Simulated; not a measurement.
# Ti2F6, r2SCAN: a self-consistent calculation at fixed positions

Program: an electronic-structure code (development build), plane waves with its own PAW datasets. The cell is a known structure type with other elements put in, at an estimated volume. It was generated, and needn't be a real material.

## Input

Lengths are in Å, energies in eV and positions fractional. Keys for the starting density, mixing and convergence are left out.

```yaml
crystal:
  lattice:
    - [4.73671197, 0.0, 0.0]
    - [-2.36835598, 4.10211527, 0.0]
    - [-2.36835598, 1.36737143, 4.42296179]
  atoms:
    - { symbol: Ti, position: [0.0, 0.0, 0.0], spin: 1.0 }
    - { symbol: Ti, position: [0.5, 0.5, 0.5], spin: 1.0 }
    - { symbol: F, position: [0.9014, 0.75, 0.75] }
    - { symbol: F, position: [0.25, 0.4014, 0.75] }
    - { symbol: F, position: [0.5986, 0.0986, 0.75] }
    - { symbol: F, position: [0.0986, 0.25, 0.25] }
    - { symbol: F, position: [0.75, 0.5986, 0.25] }
    - { symbol: F, position: [0.4014, 0.9014, 0.25] }
kpoints:
  mp_grid: { grid: [5, 5, 4], shift: [0.5, 0.5, 0.0] }
magnetization:
  spin_polarized: true
scf:
  occupations: { method: fermi_dirac, width: 0.0754 }
hamiltonian:
  pseudopotentials: { kind: paw }
  xc: r2scan
basis:
  ecutwfc: 500
```

## Result

- Free energy: -9878.2520 eV per cell, -1234.7815 eV per atom (its zero depends on the PAW datasets)
- Energy extrapolated to zero smearing: -9878.2409 eV per cell
- Valence electrons: 66
- k-points at the start of the run: 51 (the crystal's symmetry wasn't imposed)
- Spin: collinear
- Total spin moment of the cell: about 2.0 μB

Electrons near each atom are the smooth valence density's integral over a sphere (radii in Å: Ti 1.40, F 0.96). The spheres may overlap, only waves up to 11 Å⁻¹ are summed, and the values aren't ionic charges. The spin moments are the program's own, from other spheres that don't overlap.

| Atom | Electrons | Spin moment, μB |
|---|---|---|
| Ti 1 | 12.23 | 0.70 |
| Ti 2 | 12.23 | 0.70 |
| F 3 | 6.83 | 0.01 |
| F 4 | 6.83 | 0.00 |
| F 5 | 6.83 | 0.01 |
| F 6 | 6.83 | 0.01 |
| F 7 | 6.83 | 0.00 |
| F 8 | 6.83 | 0.01 |

Long-wave Fourier components of the smooth valence density, as its integral over the cell times exp(-iG·r), in electrons:

| h k l | d, Å | Re | Im |
|---|---|---|---|
| 0 1 0 | 3.919 | 0.04 | 0.00 |
| 1 -1 -1 | 3.919 | -0.04 | 0.00 |
| 0 1 1 | 3.489 | 17.8 | 0.00 |
| 1 0 -1 | 3.489 | 17.8 | 0.00 |
| 1 -1 0 | 3.489 | 17.8 | 0.00 |
| 0 1 -1 | 2.579 | 11.2 | 0.00 |
| 1 0 1 | 2.579 | 11.2 | 0.00 |
| 1 -1 -2 | 2.579 | 11.2 | 0.00 |
| 1 1 0 | 2.368 | -2.26 | 0.00 |
| 1 -2 -1 | 2.368 | -2.20 | 0.00 |
| 2 -1 -1 | 2.368 | -2.26 | 0.00 |
| 0 1 2 | 2.228 | -0.16 | 0.00 |
| 1 -1 1 | 2.228 | 0.16 | 0.00 |
| 0 0 2 | 2.212 | -15.6 | 0.00 |

This state isn't known to be the ground state.
